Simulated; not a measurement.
# Ag5S4PCl2, a composed functional: a self-consistent calculation at fixed positions

Program: an electronic-structure code (development build), plane waves with its own PAW datasets. The cell is strained, with displaced atoms. It was generated, and needn't be a real material.

## Input

Lengths are in Å, energies in eV and positions fractional. Keys for the starting density, mixing and convergence are left out.

```yaml
crystal:
  lattice:
    - [-7.520414, -0.067465, 0.013419]
    - [-0.011363, -0.011746, 6.354343]
    - [0.044963, 5.581959, 3.166759]
  atoms:
    - { symbol: Ag, position: [0.510485, 0.387563, 0.004437] }
    - { symbol: Ag, position: [0.773114, 0.665843, 0.403686] }
    - { symbol: Ag, position: [0.226655, 0.06786, 0.629131] }
    - { symbol: Ag, position: [0.203456, 0.685379, 0.374401] }
    - { symbol: Ag, position: [0.79832, 0.0649, 0.628038] }
    - { symbol: S, position: [0.99879, 0.388704, 0.722637] }
    - { symbol: S, position: [0.004599, 0.097857, 0.308367] }
    - { symbol: P, position: [0.984468, 0.473786, 0.973135] }
    - { symbol: S, position: [0.199977, 0.654763, 0.996304] }
    - { symbol: S, position: [0.782034, 0.662408, 0.998859] }
    - { symbol: Cl, position: [0.469048, 0.940024, 0.363592] }
    - { symbol: Cl, position: [0.498023, 0.282327, 0.679364] }
kpoints:
  mp_grid: { grid: [3, 3, 3], shift: [0.0, 0.0, 0.0] }
magnetization:
  spin_polarized: false
scf:
  occupations: { method: tetrahedron }
  lower_state_search: "off"
hamiltonian:
  pseudopotentials: { kind: paw }
  xc: { exchange: rpw86, correlation: lda }
basis:
  ecutwfc: 420
```

## Result

- Free energy: -45196.0568 eV per cell, -3766.3381 eV per atom (its zero depends on the PAW datasets)
- Valence electrons: 138
- k-points at the start of the run: 14
- Spin: not polarised

Electrons near each atom are the smooth valence density's integral over a sphere (radii in Å: Ag 1.40, S 1.32, P 1.39, Cl 1.28). The spheres may overlap, only waves up to 11 Å⁻¹ are summed, and the values aren't ionic charges.

| Atom | Electrons |
|---|---|
| Ag 1 | 17.92 |
| Ag 2 | 17.92 |
| Ag 3 | 17.99 |
| Ag 4 | 17.97 |
| Ag 5 | 17.99 |
| S 6 | 5.65 |
| S 7 | 5.36 |
| P 8 | 5.61 |
| S 9 | 5.56 |
| S 10 | 5.60 |
| Cl 11 | 6.24 |
| Cl 12 | 6.27 |

Long-wave Fourier components of the smooth valence density, as its integral over the cell times exp(-iG·r), in electrons:

| h k l | d, Å | Re | Im |
|---|---|---|---|
| 1 0 0 | 7.519 | 2.69 | 0.21 |
| 0 0 1 | 5.587 | -27.6 | 4.10 |
| 0 1 0 | 5.532 | -1.31 | 3.39 |
| 0 1 1 | 5.515 | 1.06 | 4.62 |
| 1 0 -1 | 4.524 | -14.8 | -0.58 |
| 1 1 0 | 4.482 | 8.46 | 8.55 |
| 1 -1 -1 | 4.460 | 7.11 | -13.7 |
| 1 0 1 | 4.447 | -19.0 | 1.08 |
| 1 1 1 | 4.435 | 9.59 | 12.4 |
| 1 -1 0 | 4.431 | 7.07 | -17.0 |
| 2 0 0 | 3.760 | -25.1 | -0.21 |
| 0 1 -1 | 3.219 | -52.7 | -30.0 |
| 0 1 2 | 3.208 | -56.1 | -23.6 |
| 0 2 1 | 3.177 | -3.42 | 53.4 |

This state isn't known to be the ground state.
